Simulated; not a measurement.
# Bi4Te4S2, r2SCAN: a self-consistent calculation at fixed positions

Program: an electronic-structure code (development build), plane waves with its own PAW datasets. The cell is strained, with displaced atoms. It was generated, and needn't be a real material.

## Input

Lengths are in Å, energies in eV and positions fractional. Keys for the starting density, mixing and convergence are left out.

```yaml
crystal:
  lattice:
    - [6.578581, 3.784136, 0.012013]
    - [-2.156442, 3.721059, 0.022107]
    - [-2.186438, 1.282648, 10.25995]
  atoms:
    - { symbol: Bi, position: [0.053854, 0.898742, 0.320636] }
    - { symbol: Bi, position: [0.550143, 0.363938, 0.352105] }
    - { symbol: Bi, position: [0.465699, 0.712355, 0.671896] }
    - { symbol: Bi, position: [0.932675, 0.146396, 0.660577] }
    - { symbol: Te, position: [0.367895, 0.875734, 0.145061] }
    - { symbol: Te, position: [0.856678, 0.425639, 0.141438] }
    - { symbol: Te, position: [0.145193, 0.491726, 0.857055] }
    - { symbol: Te, position: [0.634478, 0.141654, 0.827706] }
    - { symbol: S, position: [0.267205, 0.264356, 0.501446] }
    - { symbol: S, position: [0.745074, 0.789256, 0.515591] }
kpoints:
  mp_grid: { grid: [3, 4, 2], shift: [0.5, 0.5, 0.0] }
magnetization:
  spin_polarized: false
scf:
  occupations: { method: fermi_dirac }
  lower_state_search: "off"
hamiltonian:
  pseudopotentials: { kind: paw }
  xc: r2scan
basis:
  ecutwfc: 500
```

## Result

- Free energy: -79437.0328 eV per cell, -7943.7033 eV per atom (its zero depends on the PAW datasets)
- Energy extrapolated to zero smearing: -79437.0315 eV per cell
- Valence electrons: 136
- k-points at the start of the run: 12
- Spin: not polarised

Electrons near each atom are the smooth valence density's integral over a sphere (radii in Å: Bi 1.40, Te 1.40, S 1.32). The spheres may overlap, only waves up to 11 Å⁻¹ are summed, and the values aren't ionic charges.

| Atom | Electrons |
|---|---|
| Bi 1 | 12.60 |
| Bi 2 | 12.61 |
| Bi 3 | 12.70 |
| Bi 4 | 12.64 |
| Te 5 | 13.99 |
| Te 6 | 14.01 |
| Te 7 | 13.97 |
| Te 8 | 14.12 |
| S 9 | 5.22 |
| S 10 | 5.28 |

Long-wave Fourier components of the smooth valence density, as the integral over the cell of the density times exp(-iG·r), in electrons:

| h k l | d, Å | Re | Im |
|---|---|---|---|
| 0 0 1 | 10.251 | -4.14 | 2.41 |
| 1 0 0 | 7.535 | -3.17 | 2.28 |
| 1 0 -1 | 6.450 | 6.46 | -0.36 |
| 1 0 1 | 5.752 | -0.11 | -6.20 |
| 0 0 2 | 5.125 | -29.1 | -2.88 |
| 1 0 -2 | 4.495 | -4.01 | -1.24 |
| 0 1 1 | 4.218 | 0.40 | -1.08 |
| 0 1 0 | 4.200 | -0.59 | -6.76 |
| 1 0 2 | 4.021 | 5.47 | -2.72 |
| 2 0 0 | 3.768 | 15.6 | 0.17 |
| 1 -1 -1 | 3.723 | 6.32 | 4.03 |
| 1 1 0 | 3.704 | 15.6 | -6.40 |
| 2 0 -1 | 3.681 | -28.2 | 2.23 |
| 0 1 2 | 3.657 | 9.04 | -5.85 |

This state isn't known to be the ground state.
